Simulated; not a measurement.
# Ta2Ge4, a composed functional: a self-consistent calculation at fixed positions

Program: an electronic-structure code (development build), plane waves with its own PAW datasets. The cell is disordered. It was generated, and needn't be a real material.

## Input

Lengths are in Å, energies in eV and positions fractional. Keys for the starting density, mixing and convergence are left out.

```yaml
crystal:
  lattice:
    - [4.065464, -0.977951, 0.457591]
    - [-0.16786, 5.621993, 0.018688]
    - [-0.041714, 0.991513, 4.914353]
  atoms:
    - { symbol: Ta, position: [0.502994, 0.727295, 0.137823] }
    - { symbol: Ta, position: [0.647342, 0.054986, 0.55226] }
    - { symbol: Ge, position: [0.166004, 0.080358, 0.179122] }
    - { symbol: Ge, position: [0.04236, 0.786473, 0.800997] }
    - { symbol: Ge, position: [0.797935, 0.340411, 0.022198] }
    - { symbol: Ge, position: [0.923456, 0.552004, 0.459195] }
kpoints:
  mp_grid: { grid: [5, 4, 4], shift: [0.5, 0.5, 0.0] }
magnetization:
  spin_polarized: false
scf:
  occupations: { method: fermi_dirac }
  lower_state_search: "off"
hamiltonian:
  pseudopotentials: { kind: paw }
  xc: { exchange: r2scan, correlation: pbe }
basis:
  ecutwfc: 500
```

## Result

- Free energy: -37090.2497 eV per cell, -6181.7083 eV per atom (its zero depends on the PAW datasets)
- Energy extrapolated to zero smearing: -37090.1885 eV per cell
- Valence electrons: 82
- k-points at the start of the run: 40
- Spin: not polarised

Electrons near each atom are the smooth valence density's integral over a sphere (radii in Å: Ta 1.40, Ge 1.40). The spheres may overlap, only waves up to 11 Å⁻¹ are summed, and the values aren't ionic charges.

| Atom | Electrons |
|---|---|
| Ta 1 | 11.15 |
| Ta 2 | 11.11 |
| Ge 3 | 13.13 |
| Ge 4 | 13.45 |
| Ge 5 | 13.16 |
| Ge 6 | 13.26 |

Long-wave Fourier components of the smooth valence density, as its integral over the cell times exp(-iG·r), in electrons:

| h k l | d, Å | Re | Im |
|---|---|---|---|
| 0 1 0 | 5.293 | 3.48 | 6.33 |
| 0 0 1 | 4.881 | 6.13 | -8.38 |
| 0 1 1 | 4.069 | -7.28 | -2.69 |
| 1 0 0 | 4.036 | 15.7 | 10.3 |
| 1 -1 0 | 3.750 | -14.6 | -14.4 |
| 1 0 1 | 3.295 | -5.60 | 1.12 |
| 0 1 -1 | 3.246 | 9.47 | -3.98 |
| 1 -1 -1 | 3.055 | 0.26 | 7.23 |
| 1 0 -1 | 2.953 | 3.20 | -9.84 |
| 1 -1 1 | 2.898 | 12.3 | -7.32 |
| 1 1 0 | 2.850 | 0.37 | -10.0 |
| 1 1 1 | 2.707 | -5.29 | -11.4 |
| 0 2 0 | 2.647 | -1.06 | -5.86 |
| 0 2 1 | 2.580 | -29.1 | 5.58 |

This state isn't known to be the ground state.
